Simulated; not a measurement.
# Cs8Pd4C8, a composed functional: a self-consistent calculation at fixed positions

Program: an electronic-structure code (development build), plane waves with its own PAW datasets. The cell is strained, with displaced atoms. It was generated, and needn't be a real material.

## Input

Lengths are in Å, energies in eV and positions fractional. Keys for the starting density, mixing and convergence are left out.

```yaml
crystal:
  lattice:
    - [8.184832, 4.725814, -5.149667]
    - [-2.721246, 4.697278, 5.13463]
    - [2.7283, -4.717708, 5.157155]
  atoms:
    - { symbol: Cs, position: [0.170408, 0.978466, 0.469869] }
    - { symbol: Cs, position: [0.161509, 0.466805, 0.979067] }
    - { symbol: Cs, position: [0.663679, 0.476949, 0.472775] }
    - { symbol: Cs, position: [0.665381, 0.978106, 0.976788] }
    - { symbol: Cs, position: [0.336155, 0.037566, 0.031646] }
    - { symbol: Cs, position: [0.331765, 0.540922, 0.526436] }
    - { symbol: Cs, position: [0.841605, 0.532948, 0.026119] }
    - { symbol: Cs, position: [0.849742, 0.042928, 0.542111] }
    - { symbol: Pd, position: [0.001461, 0.002992, 0.007812] }
    - { symbol: Pd, position: [0.99587, 0.504645, 0.485661] }
    - { symbol: Pd, position: [0.48746, 0.502862, 0.9948] }
    - { symbol: Pd, position: [0.505461, 0.007052, 0.502766] }
    - { symbol: C, position: [0.990291, 0.185801, 0.173204] }
    - { symbol: C, position: [0.003226, 0.701488, 0.679925] }
    - { symbol: C, position: [0.500105, 0.695778, 0.190982] }
    - { symbol: C, position: [0.501, 0.197787, 0.697828] }
    - { symbol: C, position: [0.009602, 0.317777, 0.314097] }
    - { symbol: C, position: [0.999408, 0.80227, 0.81632] }
    - { symbol: C, position: [0.508154, 0.808521, 0.309779] }
    - { symbol: C, position: [0.494613, 0.302253, 0.812703] }
kpoints:
  mp_grid: { grid: [2, 3, 3], shift: [0.5, 0.0, 0.5] }
magnetization:
  spin_polarized: false
scf:
  occupations: { method: fermi_dirac }
  lower_state_search: "off"
hamiltonian:
  pseudopotentials: { kind: paw }
  xc: { exchange: { b88: 0.48, pbe: 0.52 }, correlation: pbe }
basis:
  ecutwfc: 420
```

## Result

- Free energy: -75388.0876 eV per cell, -3769.4044 eV per atom (its zero depends on the PAW datasets)
- Energy extrapolated to zero smearing: -75388.0875 eV per cell
- Valence electrons: 176
- k-points at the start of the run: 9
- Spin: not polarised

Electrons near each atom are the smooth valence density's integral over a sphere (radii in Å: Cs 1.40, Pd 1.40, C 1.06). The spheres may overlap, only waves up to 11 Å⁻¹ are summed, and the values aren't ionic charges.

| Atom | Electrons |
|---|---|
| Cs 1 | 6.72 |
| Cs 2 | 6.72 |
| Cs 3 | 6.72 |
| Cs 4 | 6.72 |
| Cs 5 | 6.72 |
| Cs 6 | 6.72 |
| Cs 7 | 6.72 |
| Cs 8 | 6.72 |
| Pd 9 | 17.77 |
| Pd 10 | 17.70 |
| Pd 11 | 17.65 |
| Pd 12 | 17.56 |
| C 13 | 4.30 |
| C 14 | 4.33 |
| C 15 | 4.64 |
| C 16 | 4.56 |
| C 17 | 4.23 |
| C 18 | 4.32 |
| C 19 | 4.58 |
| C 20 | 4.56 |

Long-wave Fourier components of the smooth valence density, as its integral over the cell times exp(-iG·r), in electrons:

| h k l | d, Å | Re | Im |
|---|---|---|---|
| 1 0 0 | 9.449 | 0.84 | -1.13 |
| 0 0 1 | 6.966 | 0.64 | -1.51 |
| 1 0 -1 | 6.962 | 0.69 | 0.87 |
| 1 -1 0 | 6.944 | -0.21 | 0.85 |
| 0 1 0 | 6.935 | 0.12 | -0.91 |
| 0 1 -1 | 5.439 | -0.23 | -1.70 |
| 1 -1 -1 | 5.146 | 33.6 | 1.41 |
| 1 0 1 | 4.824 | -0.28 | -4.03 |
| 2 0 -1 | 4.819 | 1.51 | 3.71 |
| 2 -1 0 | 4.818 | 0.02 | -3.70 |
| 1 1 0 | 4.808 | -0.34 | 1.50 |
| 2 0 0 | 4.725 | 66.4 | 2.15 |
| 1 -1 1 | 4.718 | 64.3 | 3.51 |
| 1 1 -1 | 4.710 | 62.9 | -1.17 |

This state isn't known to be the ground state.
